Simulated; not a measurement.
# W8N16, a composed functional: a self-consistent calculation at fixed positions

Program: an electronic-structure code (development build), plane waves with its own PAW datasets. The cell is a slab in vacuum. It was generated, and needn't be a real material.

## Input

Lengths are in Å, energies in eV and positions fractional. Keys for the starting density, mixing and convergence are left out.

```yaml
crystal:
  lattice:
    - [3.005862, 0.0, 0.0]
    - [1.646208, 2.544587, 0.0]
    - [0.0, 0.0, 54.597049]
  atoms:
    - { symbol: W, position: [0.707431, 0.800448, 0.078536] }
    - { symbol: W, position: [0.293774, 0.595038, 0.177188] }
    - { symbol: W, position: [0.950913, 0.312216, 0.279018] }
    - { symbol: W, position: [0.650136, 0.042373, 0.380679] }
    - { symbol: W, position: [0.172448, 0.804398, 0.482133] }
    - { symbol: W, position: [0.800017, 0.595265, 0.585232] }
    - { symbol: W, position: [0.510685, 0.327278, 0.683294] }
    - { symbol: W, position: [0.152569, 0.009053, 0.788423] }
    - { symbol: "N", position: [0.07209, 0.146923, 0.03023] }
    - { symbol: "N", position: [0.648446, 0.913601, 0.130166] }
    - { symbol: "N", position: [0.335019, 0.555709, 0.231449] }
    - { symbol: "N", position: [0.97168, 0.282733, 0.332738] }
    - { symbol: "N", position: [0.640087, 0.080387, 0.433807] }
    - { symbol: "N", position: [0.224159, 0.869315, 0.536316] }
    - { symbol: "N", position: [0.869055, 0.636802, 0.63871] }
    - { symbol: "N", position: [0.475136, 0.39053, 0.737061] }
    - { symbol: "N", position: [0.75153, 0.751315, 0.025233] }
    - { symbol: "N", position: [0.319019, 0.527757, 0.124272] }
    - { symbol: "N", position: [0.000626, 0.283308, 0.224711] }
    - { symbol: "N", position: [0.684501, 0.998706, 0.328611] }
    - { symbol: "N", position: [0.279347, 0.735804, 0.427457] }
    - { symbol: "N", position: [0.886189, 0.559205, 0.530077] }
    - { symbol: "N", position: [0.527127, 0.250472, 0.632163] }
    - { symbol: "N", position: [0.156265, 0.033065, 0.732654] }
kpoints:
  mp_grid: { grid: [7, 7, 1], shift: [0.5, 0.0, 0.0] }
magnetization:
  spin_polarized: false
scf:
  occupations: { method: gaussian, width: 0.0659 }
  lower_state_search: "off"
hamiltonian:
  pseudopotentials: { kind: paw }
  xc: { exchange: { slater: 0.44, pbe: 0.56 }, correlation: vwn5 }
basis:
  ecutwfc: 420
```

## Result

- Free energy: -88634.7081 eV per cell, -3693.1128 eV per atom (its zero depends on the PAW datasets)
- Energy extrapolated to zero smearing: -88634.6883 eV per cell
- Valence electrons: 192
- k-points at the start of the run: 25
- Spin: not polarised

Electrons near each atom are the smooth valence density's integral over a sphere (radii in Å: W 1.40, N 1.02). The spheres may overlap, only waves up to 11 Å⁻¹ are summed, and the values aren't ionic charges.

| Atom | Electrons |
|---|---|
| W 1 | 11.99 |
| W 2 | 12.00 |
| W 3 | 12.00 |
| W 4 | 12.00 |
| W 5 | 11.99 |
| W 6 | 12.00 |
| W 7 | 12.00 |
| W 8 | 11.99 |
| N 9 | 4.58 |
| N 10 | 4.61 |
| N 11 | 4.54 |
| N 12 | 4.63 |
| N 13 | 4.57 |
| N 14 | 4.52 |
| N 15 | 4.61 |
| N 16 | 4.56 |
| N 17 | 4.59 |
| N 18 | 4.61 |
| N 19 | 4.54 |
| N 20 | 4.63 |
| N 21 | 4.57 |
| N 22 | 4.53 |
| N 23 | 4.61 |
| N 24 | 4.55 |

Long-wave Fourier components of the smooth valence density, as its integral over the cell times exp(-iG·r), in electrons:

| h k l | d, Å | Re | Im |
|---|---|---|---|
| 0 0 1 | 54.597 | -35.6 | -22.7 |
| 0 0 2 | 27.299 | -15.5 | -32.5 |
| 0 0 3 | 18.199 | 2.65 | -25.0 |
| 0 0 4 | 13.649 | 5.34 | -10.4 |
| 0 0 5 | 10.919 | 2.58 | -2.38 |
| 0 0 6 | 9.100 | -4.31 | 0.39 |
| 0 0 7 | 7.800 | -9.69 | -4.51 |
| 0 0 8 | 6.825 | -5.42 | -11.0 |
| 0 0 9 | 6.066 | -2.90 | -12.5 |
| 0 0 10 | 5.460 | 11.8 | 17.4 |
| 0 0 11 | 4.963 | -0.92 | -1.77 |
| 0 0 12 | 4.550 | -2.03 | -6.33 |
| 0 0 13 | 4.200 | -3.80 | -10.1 |
| 0 0 14 | 3.900 | 2.70 | -12.1 |

This state isn't known to be the ground state.
